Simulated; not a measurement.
# In2Ag4Tm2, PBE +U: a self-consistent calculation at fixed positions

Program: an electronic-structure code (development build), plane waves with its own PAW datasets. The cell matches entry 1509654 of the Crystallography Open Database, at 0.993 times its volume per atom.

## Input

Lengths are in Å, energies in eV and positions fractional. Keys for the starting density, mixing and convergence are left out.

```yaml
crystal:
  lattice:
    - [3.42532466, 6.85064933, 3.42532466]
    - [3.42532466, 0.0, 3.42532466]
    - [-3.42532466, 0.0, 3.42532466]
  atoms:
    - { symbol: In, position: [0.0, 0.0, 0.0] }
    - { symbol: In, position: [0.5, 0.0, 0.5] }
    - { symbol: Ag, position: [0.25, 0.25, 0.0] }
    - { symbol: Ag, position: [0.75, 0.25, 0.5] }
    - { symbol: Ag, position: [0.25, 0.75, 0.5] }
    - { symbol: Ag, position: [0.75, 0.75, 0.0] }
    - { symbol: Tm, position: [0.0, 0.5, 0.5] }
    - { symbol: Tm, position: [0.5, 0.5, 0.0] }
kpoints:
  mp_grid: { grid: [3, 5, 4], shift: [0.0, 0.5, 0.5] }
magnetization:
  spin_polarized: true
scf:
  occupations: { method: methfessel_paxton, width: 0.0128 }
hamiltonian:
  pseudopotentials: { kind: paw }
  xc: pbe
  hubbard:
    projectors: all-electron-ortho-atomic
    sites: [{ species: Tm, l: f, u_eff: 5.54 }]
basis:
  ecutwfc: 420
```

## Result

- Free energy: -67381.9842 eV per cell, -8422.7480 eV per atom (its zero depends on the PAW datasets)
- Energy extrapolated to zero smearing: -67381.9843 eV per cell
- Valence electrons: 148
- k-points at the start of the run: 30 (the crystal's symmetry wasn't imposed)
- Spin: collinear
- Total spin moment of the cell: about 0.0 μB

Electrons near each atom are the smooth valence density's integral over a sphere (radii in Å: In 1.40, Ag 1.40, Tm 1.40). The spheres may overlap, only waves up to 11 Å⁻¹ are summed, and the values aren't ionic charges. The spin moments are the program's own, from other spheres that don't overlap.

| Atom | Electrons | Spin moment, μB |
|---|---|---|
| In 1 | 11.51 | -0.01 |
| In 2 | 11.51 | 0.01 |
| Ag 3 | 18.11 | 0.00 |
| Ag 4 | 18.11 | 0.00 |
| Ag 5 | 18.11 | 0.00 |
| Ag 6 | 18.11 | 0.00 |
| Tm 7 | 21.05 | -1.05 |
| Tm 8 | 21.05 | 1.05 |

Long-wave Fourier components of the smooth valence density, as the integral over the cell of the density times exp(-iG·r), in electrons:

| h k l | d, Å | Re | Im |
|---|---|---|---|
| 0 1 0 | 3.955 | -17.7 | 0.00 |
| 1 0 1 | 3.955 | -17.7 | 0.00 |
| 1 0 -1 | 3.955 | -17.7 | 0.00 |
| 2 1 0 | 3.955 | -17.7 | 0.00 |
| 2 0 0 | 3.425 | -4.26 | 0.00 |
| 1 1 1 | 3.425 | -4.26 | 0.00 |
| 1 1 -1 | 3.425 | -4.26 | 0.00 |
| 3 1 1 | 2.422 | 81.5 | 0.00 |
| 3 1 -1 | 2.422 | 81.5 | 0.00 |
| 1 -1 1 | 2.422 | 81.5 | 0.00 |
| 1 -1 -1 | 2.422 | 81.5 | 0.00 |
| 0 0 2 | 2.422 | 81.5 | 0.00 |
| 2 2 0 | 2.422 | 81.6 | 0.00 |
| 2 -1 0 | 2.066 | -14.3 | 0.00 |

This state isn't known to be the ground state. An open f shell has many self-consistent states, and a run often ends in a higher one.
